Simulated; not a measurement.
# ThZn2, r2SCAN with spin-orbit coupling: a self-consistent calculation at fixed positions

Program: an electronic-structure code (development build), plane waves with its own PAW datasets. The cell is strained, with displaced atoms. It was generated, and needn't be a real material.

## Input

Lengths are in Å, energies in eV and positions fractional. Keys for the starting density, mixing and convergence are left out.

```yaml
crystal:
  lattice:
    - [4.001033, -0.072384, -0.020073]
    - [-2.063202, 3.709858, 0.05386]
    - [-0.019929, 0.050241, 4.205997]
  atoms:
    - { symbol: Th, position: [0.014718, 0.025439, 0.995469] }
    - { symbol: Zn, position: [0.303661, 0.680425, 0.460678] }
    - { symbol: Zn, position: [0.719669, 0.373798, 0.503189] }
kpoints:
  mp_grid: { grid: [5, 5, 4], shift: [0.5, 0.0, 0.5] }
magnetization:
  noncollinear: true
  spin_orbit: true
scf:
  occupations: { method: gaussian, width: 0.1722 }
hamiltonian:
  pseudopotentials: { kind: paw_fr }
  xc: r2scan
basis:
  ecutwfc: 500
```

## Result

- Free energy: -19860.2780 eV per cell, -6620.0927 eV per atom (its zero depends on the PAW datasets)
- Energy extrapolated to zero smearing: -19860.2492 eV per cell
- Valence electrons: 36
- k-points at the start of the run: 50
- Spin: spinor wavefunctions, with every site's spin moment under 0.01 μB

Electrons near each atom are the smooth valence density's integral over a sphere (radii in Å: Th 1.40, Zn 1.40). The spheres may overlap, only waves up to 11 Å⁻¹ are summed, and the values aren't ionic charges.

| Atom | Electrons |
|---|---|
| Th 1 | 8.47 |
| Zn 2 | 11.86 |
| Zn 3 | 11.84 |

Long-wave Fourier components of the smooth valence density, as the integral over the cell of the density times exp(-iG·r), in electrons:

| h k l | d, Å | Re | Im |
|---|---|---|---|
| 0 0 1 | 4.205 | -13.0 | -2.05 |
| 0 1 0 | 3.671 | -5.28 | 0.97 |
| 1 -1 0 | 3.565 | -6.78 | -0.82 |
| 1 0 0 | 3.462 | 0.17 | -0.11 |
| 0 1 1 | 2.798 | 14.1 | -1.04 |
| 1 -1 -1 | 2.746 | 11.6 | -0.03 |
| 0 1 -1 | 2.734 | 9.93 | -2.60 |
| 1 -1 1 | 2.693 | 14.3 | 2.74 |
| 1 0 1 | 2.677 | 4.86 | -0.10 |
| 1 0 -1 | 2.668 | 8.77 | -1.47 |
| 1 -2 0 | 2.121 | 14.1 | 3.81 |
| 0 0 2 | 2.103 | 13.7 | 2.93 |
| 1 1 0 | 2.056 | 13.0 | -3.24 |
| 2 -1 0 | 2.000 | 12.5 | 0.24 |

This state isn't known to be the ground state.
